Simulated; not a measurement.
# Be2Li2Sb2AgAlS2, a composed functional: a self-consistent calculation at fixed positions

Program: an electronic-structure code (development build), plane waves with its own PAW datasets. The cell is a stack of two films. It was generated, and needn't be a real material.

## Input

Lengths are in Å, energies in eV and positions fractional. Keys for the starting density, mixing and convergence are left out.

```yaml
crystal:
  lattice:
    - [3.972389, 0.09062, 0.067203]
    - [-2.064673, -3.317871, 0.009334]
    - [0.247827, -0.182829, 13.493311]
  atoms:
    - { symbol: Be, position: [0.205161, 0.647209, 0.133747] }
    - { symbol: Be, position: [0.853394, 0.989512, 0.417995] }
    - { symbol: Li, position: [0.479126, 0.311614, 0.208942] }
    - { symbol: Li, position: [0.61311, 0.278743, 0.509364] }
    - { symbol: Sb, position: [0.150758, 0.595132, 0.348554] }
    - { symbol: Sb, position: [0.888241, 0.99732, 0.076759] }
    - { symbol: Ag, position: [0.85791, 0.091114, 0.649712] }
    - { symbol: Al, position: [0.106608, 0.6966, 0.821467] }
    - { symbol: S, position: [0.754998, 0.007662, 0.897457] }
    - { symbol: S, position: [0.480397, 0.376645, 0.751155] }
kpoints:
  mp_grid: { grid: [5, 6, 2], shift: [0.5, 0.5, 0.0] }
magnetization:
  spin_polarized: false
scf:
  occupations: { method: fermi_dirac }
  lower_state_search: "off"
hamiltonian:
  pseudopotentials: { kind: paw }
  xc: { exchange: r2scan, correlation: pbesol }
basis:
  ecutwfc: 500
```

## Result

- Free energy: -23588.6978 eV per cell, -2358.8698 eV per atom (its zero depends on the PAW datasets)
- Energy extrapolated to zero smearing: -23588.6772 eV per cell
- Valence electrons: 74
- k-points at the start of the run: 30
- Spin: not polarised

Electrons near each atom are the smooth valence density's integral over a sphere (radii in Å: Be 1.31, Li 1.40, Sb 1.40, Ag 1.40, Al 1.40, S 1.32). The spheres may overlap, only waves up to 11 Å⁻¹ are summed, and the values aren't ionic charges.

| Atom | Electrons |
|---|---|
| Be 1 | 2.14 |
| Be 2 | 2.00 |
| Li 3 | 2.83 |
| Li 4 | 2.77 |
| Sb 5 | 13.33 |
| Sb 6 | 13.36 |
| Ag 7 | 18.06 |
| Al 8 | 2.22 |
| S 9 | 5.52 |
| S 10 | 5.61 |

Long-wave Fourier components of the smooth valence density, as its integral over the cell times exp(-iG·r), in electrons:

| h k l | d, Å | Re | Im |
|---|---|---|---|
| 0 0 1 | 13.483 | -3.25 | 3.13 |
| 0 0 2 | 6.742 | -6.04 | -10.1 |
| 0 0 3 | 4.494 | 19.6 | -10.3 |
| 1 -1 0 | 3.465 | 1.43 | 21.9 |
| 0 0 4 | 3.371 | -20.3 | -4.46 |
| 1 -1 1 | 3.370 | 5.12 | 5.13 |
| 1 -1 -1 | 3.343 | 17.1 | -7.74 |
| 1 0 0 | 3.322 | 16.3 | 12.1 |
| 0 1 0 | 3.269 | 12.7 | -6.52 |
| 1 0 1 | 3.260 | -14.5 | 1.36 |
| 0 1 1 | 3.197 | 18.4 | 14.3 |
| 1 0 -1 | 3.193 | 12.5 | 5.77 |
| 0 1 -1 | 3.157 | -3.05 | -7.92 |
| 1 -1 2 | 3.103 | 13.4 | -13.9 |

This state isn't known to be the ground state.
